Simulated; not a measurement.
# Li2Pd2As2, a composed functional: a self-consistent calculation at fixed positions

Program: an electronic-structure code (development build), plane waves with its own PAW datasets. The cell is a known structure type with other elements put in, then strained and with its atoms displaced. It was generated, and needn't be a real material.

## Input

Lengths are in Å, energies in eV and positions fractional. Keys for the starting density, mixing and convergence are left out.

```yaml
crystal:
  lattice:
    - [1.924963, 3.244952, -0.011405]
    - [-1.894453, 3.227336, -0.038119]
    - [0.048607, -0.052026, 6.828529]
  atoms:
    - { symbol: Li, position: [0.960612, 0.03048, 0.483521] }
    - { symbol: Li, position: [0.026008, 0.004364, 0.971615] }
    - { symbol: Pd, position: [0.775815, 0.563817, 0.726985] }
    - { symbol: Pd, position: [0.370144, 0.325759, 0.261711] }
    - { symbol: As, position: [0.371936, 0.327511, 0.753334] }
    - { symbol: As, position: [0.745564, 0.618175, 0.196205] }
kpoints:
  mp_grid: { grid: [5, 6, 3], shift: [0.0, 0.5, 0.0] }
magnetization:
  spin_polarized: false
scf:
  occupations: { method: fermi_dirac, width: 0.0125 }
  lower_state_search: "off"
hamiltonian:
  pseudopotentials: { kind: paw }
  xc: { exchange: b88, correlation: lda }
basis:
  ecutwfc: 420
```

## Result

- Free energy: -24304.9019 eV per cell, -4050.8170 eV per atom (its zero depends on the PAW datasets)
- Energy extrapolated to zero smearing: -24304.9011 eV per cell
- Valence electrons: 72
- k-points at the start of the run: 45
- Spin: not polarised

Electrons near each atom are the smooth valence density's integral over a sphere (radii in Å: Li 1.40, Pd 1.40, As 1.40). The spheres may overlap, only waves up to 11 Å⁻¹ are summed, and the values aren't ionic charges.

| Atom | Electrons |
|---|---|
| Li 1 | 3.07 |
| Li 2 | 3.08 |
| Pd 3 | 18.28 |
| Pd 4 | 17.97 |
| As 5 | 15.39 |
| As 6 | 14.92 |

Long-wave Fourier components of the smooth valence density, as its integral over the cell times exp(-iG·r), in electrons:

| h k l | d, Å | Re | Im |
|---|---|---|---|
| 0 0 1 | 6.827 | 1.22 | 0.84 |
| 0 0 2 | 3.414 | -40.5 | -7.02 |
| 1 0 0 | 3.303 | -10.4 | 6.42 |
| 0 1 0 | 3.275 | -26.2 | -8.92 |
| 1 1 0 | 3.236 | -17.1 | 3.00 |
| 1 0 1 | 2.978 | -2.96 | 4.67 |
| 0 1 -1 | 2.976 | -1.12 | 5.33 |
| 1 0 -1 | 2.968 | 3.07 | -1.88 |
| 1 1 -1 | 2.942 | -5.13 | -3.07 |
| 0 1 1 | 2.930 | -0.07 | -0.37 |
| 1 1 1 | 2.907 | 2.80 | -1.20 |
| 0 1 -2 | 2.387 | 18.3 | 0.94 |
| 1 0 2 | 2.379 | 23.1 | -3.01 |
| 1 0 -2 | 2.368 | 4.75 | -1.84 |

This state isn't known to be the ground state.
